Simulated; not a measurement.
# Au4Ba2P7, r2SCAN: a self-consistent calculation at fixed positions

Program: an electronic-structure code (development build), plane waves with its own PAW datasets. The cell is a crystal's, with a point defect. It was generated, and needn't be a real material.

## Input

Lengths are in Å, energies in eV and positions fractional. Keys for the starting density, mixing and convergence are left out.

```yaml
crystal:
  lattice:
    - [-3.214339, 4.355616, 0.027429]
    - [3.003255, -0.087571, 10.798312]
    - [3.194324, 4.340905, -0.092552]
  atoms:
    - { symbol: Au, position: [0.270101, 0.576567, 0.995034] }
    - { symbol: Au, position: [0.966375, 0.922337, 0.296714] }
    - { symbol: Au, position: [0.712334, 0.423671, 0.028454] }
    - { symbol: Au, position: [0.05888, 0.084845, 0.715982] }
    - { symbol: Ba, position: [0.134668, 0.245812, 0.131631] }
    - { symbol: Ba, position: [0.875076, 0.754843, 0.893755] }
    - { symbol: P, position: [0.128674, 0.594413, 0.387999] }
    - { symbol: P, position: [0.475552, 0.59614, 0.518745] }
    - { symbol: P, position: [0.497533, 0.90629, 0.475589] }
    - { symbol: P, position: [0.388247, 0.903776, 0.114784] }
    - { symbol: P, position: [0.890477, 0.398744, 0.601909] }
    - { symbol: P, position: [0.512218, 0.409774, 0.490724] }
    - { symbol: P, position: [0.601873, 0.097144, 0.880316] }
kpoints:
  mp_grid: { grid: [4, 2, 4], shift: [0.5, 0.0, 0.0] }
magnetization:
  spin_polarized: false
scf:
  occupations: { method: fermi_dirac }
  lower_state_search: "off"
hamiltonian:
  pseudopotentials: { kind: paw }
  xc: r2scan
total_charge: 1
basis:
  ecutwfc: 500
```

## Result

- Free energy: -69911.7201 eV per cell, -5377.8246 eV per atom (its zero depends on the PAW datasets)
- Energy extrapolated to zero smearing: -69911.6754 eV per cell
- Valence electrons: 130
- k-points at the start of the run: 16
- Spin: not polarised

Electrons near each atom are the smooth valence density's integral over a sphere (radii in Å: Au 1.40, Ba 1.40, P 1.39). The spheres may overlap, only waves up to 11 Å⁻¹ are summed, and the values aren't ionic charges.

| Atom | Electrons |
|---|---|
| Au 1 | 18.18 |
| Au 2 | 18.03 |
| Au 3 | 18.03 |
| Au 4 | 17.77 |
| Ba 5 | 7.32 |
| Ba 6 | 7.32 |
| P 7 | 5.19 |
| P 8 | 4.80 |
| P 9 | 4.41 |
| P 10 | 4.83 |
| P 11 | 4.70 |
| P 12 | 4.74 |
| P 13 | 4.31 |

Long-wave Fourier components of the smooth valence density, as its integral over the cell times exp(-iG·r), in electrons:

| h k l | d, Å | Re | Im |
|---|---|---|---|
| 0 1 0 | 10.852 | -3.86 | 1.84 |
| 0 2 0 | 5.426 | 31.0 | 2.65 |
| 1 0 0 | 5.053 | 22.6 | -3.76 |
| 0 0 1 | 5.050 | 22.2 | -3.16 |
| 1 -1 0 | 5.005 | 19.7 | -0.05 |
| 0 1 1 | 4.963 | -13.0 | 0.26 |
| 1 0 1 | 4.348 | -4.12 | 0.34 |
| 0 1 -1 | 4.272 | -31.8 | -2.84 |
| 1 1 0 | 4.249 | 30.7 | -2.42 |
| 1 -2 0 | 4.165 | 32.7 | 2.50 |
| 0 2 1 | 4.118 | 28.7 | -5.47 |
| 1 -1 1 | 4.057 | -15.7 | -1.44 |
| 1 1 1 | 4.015 | 16.6 | 0.48 |
| 0 3 0 | 3.617 | -2.56 | 2.38 |

This state isn't known to be the ground state.
